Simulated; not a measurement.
# P11Ag2, r2SCAN: a self-consistent calculation at fixed positions

Program: an electronic-structure code (development build), plane waves with its own PAW datasets. The cell is a crystal's, with a point defect. It was generated, and needn't be a real material.

## Input

Lengths are in Å, energies in eV and positions fractional. Keys for the starting density, mixing and convergence are left out.

```yaml
crystal:
  lattice:
    - [6.554861, 3.872023, 0.042102]
    - [6.470816, -3.727417, 0.07097]
    - [3.145565, 0.057612, -5.797027]
  atoms:
    - { symbol: P, position: [0.729927, 0.226672, 0.517265] }
    - { symbol: P, position: [0.232819, 0.721193, 0.540752] }
    - { symbol: P, position: [0.387424, 0.95317, 0.281836] }
    - { symbol: P, position: [0.943815, 0.390881, 0.255268] }
    - { symbol: Ag, position: [0.726942, 0.705982, 0.018462] }
    - { symbol: P, position: [0.198147, 0.18179, 0.034163] }
    - { symbol: P, position: [0.631367, 0.229026, 0.237436] }
    - { symbol: P, position: [0.182724, 0.658704, 0.268805] }
    - { symbol: Ag, position: [0.414262, 0.409696, 0.804455] }
    - { symbol: P, position: [0.393011, 0.088344, 0.499551] }
    - { symbol: P, position: [0.078203, 0.392562, 0.531215] }
    - { symbol: P, position: [0.533949, 0.506967, 0.041471] }
    - { symbol: P, position: [0.913728, 0.90704, 0.729892] }
kpoints:
  mp_grid: { grid: [3, 3, 3], shift: [0.5, 0.0, 0.5] }
magnetization:
  spin_polarized: false
scf:
  occupations: { method: gaussian, width: 0.1114 }
  lower_state_search: "off"
hamiltonian:
  pseudopotentials: { kind: paw }
  xc: r2scan
basis:
  ecutwfc: 500
```

## Result

- Free energy: -23556.8327 eV per cell, -1812.0641 eV per atom (its zero depends on the PAW datasets)
- Energy extrapolated to zero smearing: -23556.8181 eV per cell
- Valence electrons: 93
- k-points at the start of the run: 14
- Spin: not polarised

Electrons near each atom are the smooth valence density's integral over a sphere (radii in Å: P 1.39, Ag 1.40). The spheres may overlap, only waves up to 11 Å⁻¹ are summed, and the values aren't ionic charges.

| Atom | Electrons |
|---|---|
| P 1 | 4.72 |
| P 2 | 4.80 |
| P 3 | 4.88 |
| P 4 | 4.72 |
| Ag 5 | 18.22 |
| P 6 | 4.61 |
| P 7 | 5.05 |
| P 8 | 4.53 |
| Ag 9 | 18.18 |
| P 10 | 4.72 |
| P 11 | 4.41 |
| P 12 | 4.95 |
| P 13 | 4.60 |

Long-wave Fourier components of the smooth valence density, as its integral over the cell times exp(-iG·r), in electrons:

| h k l | d, Å | Re | Im |
|---|---|---|---|
| 1 0 0 | 6.386 | -16.4 | 1.14 |
| 0 1 0 | 6.294 | -18.8 | -0.41 |
| 0 0 1 | 5.824 | 13.5 | 3.07 |
| 1 1 0 | 5.751 | -4.96 | 8.64 |
| 1 1 1 | 5.616 | -30.7 | 4.19 |
| 1 0 1 | 5.023 | -2.95 | 6.59 |
| 0 1 1 | 4.934 | -5.89 | 3.82 |
| 1 0 -1 | 3.825 | -14.6 | 21.4 |
| 0 1 -1 | 3.824 | -15.8 | 19.7 |
| 1 -1 0 | 3.799 | 20.5 | -4.30 |
| 2 1 1 | 3.743 | 13.8 | -16.5 |
| 1 2 1 | 3.670 | 14.8 | -14.2 |
| 2 1 0 | 3.445 | 2.99 | -19.2 |
| 1 2 0 | 3.401 | 3.87 | -19.1 |

This state isn't known to be the ground state.
